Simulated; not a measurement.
# PdO2Sr2, r2SCAN: a self-consistent calculation at fixed positions

Program: an electronic-structure code (development build), plane waves with its own PAW datasets. The cell is a crystal's, with a point defect. It was generated, and needn't be a real material.

## Input

Lengths are in Å, energies in eV and positions fractional. Keys for the starting density, mixing and convergence are left out.

```yaml
crystal:
  lattice:
    - [-0.014944, 3.583633, -0.047072]
    - [3.999286, -0.016827, -0.033884]
    - [2.046789, 1.868842, -6.313176]
  atoms:
    - { symbol: Pd, position: [0.007728, 0.010199, 0.985801] }
    - { symbol: O, position: [0.165741, 0.133845, 0.676609] }
    - { symbol: O, position: [0.859539, 0.768565, 0.334633] }
    - { symbol: Sr, position: [0.385803, 0.38259, 0.30204] }
    - { symbol: Sr, position: [0.625268, 0.654116, 0.692035] }
kpoints:
  mp_grid: { grid: [5, 5, 3], shift: [0.0, 0.5, 0.0] }
magnetization:
  spin_polarized: false
scf:
  occupations: { method: fermi_dirac }
  lower_state_search: "off"
hamiltonian:
  pseudopotentials: { kind: paw }
  xc: r2scan
basis:
  ecutwfc: 500
```

## Result

- Free energy: -15238.5227 eV per cell, -3047.7045 eV per atom (its zero depends on the PAW datasets)
- Energy extrapolated to zero smearing: -15238.5227 eV per cell
- Valence electrons: 50
- k-points at the start of the run: 38
- Spin: not polarised

Electrons near each atom are the smooth valence density's integral over a sphere (radii in Å: Pd 1.40, O 0.95, Sr 1.40). The spheres may overlap, only waves up to 11 Å⁻¹ are summed, and the values aren't ionic charges.

| Atom | Electrons |
|---|---|
| Pd 1 | 17.47 |
| O 2 | 5.71 |
| O 3 | 5.68 |
| Sr 4 | 8.16 |
| Sr 5 | 8.16 |

Long-wave Fourier components of the smooth valence density, as its integral over the cell times exp(-iG·r), in electrons:

| h k l | d, Å | Re | Im |
|---|---|---|---|
| 0 0 1 | 6.270 | 5.26 | 1.52 |
| 0 1 1 | 3.829 | 14.0 | 2.57 |
| 0 1 0 | 3.791 | 9.90 | 1.31 |
| 1 0 1 | 3.470 | 13.0 | 0.06 |
| 1 0 0 | 3.421 | 10.5 | -0.77 |
| 0 0 2 | 3.135 | -0.59 | 2.26 |
| 0 1 2 | 2.915 | 11.6 | -1.51 |
| 0 1 -1 | 2.865 | 11.0 | -5.80 |
| 1 0 2 | 2.757 | 10.7 | 2.72 |
| 1 0 -1 | 2.685 | 9.36 | -1.46 |
| 1 -1 0 | 2.680 | 26.1 | -2.32 |
| 1 1 1 | 2.657 | 26.1 | 0.38 |
| 1 1 2 | 2.474 | 1.90 | 0.57 |
| 1 -1 1 | 2.472 | 1.98 | 2.75 |

This state isn't known to be the ground state.
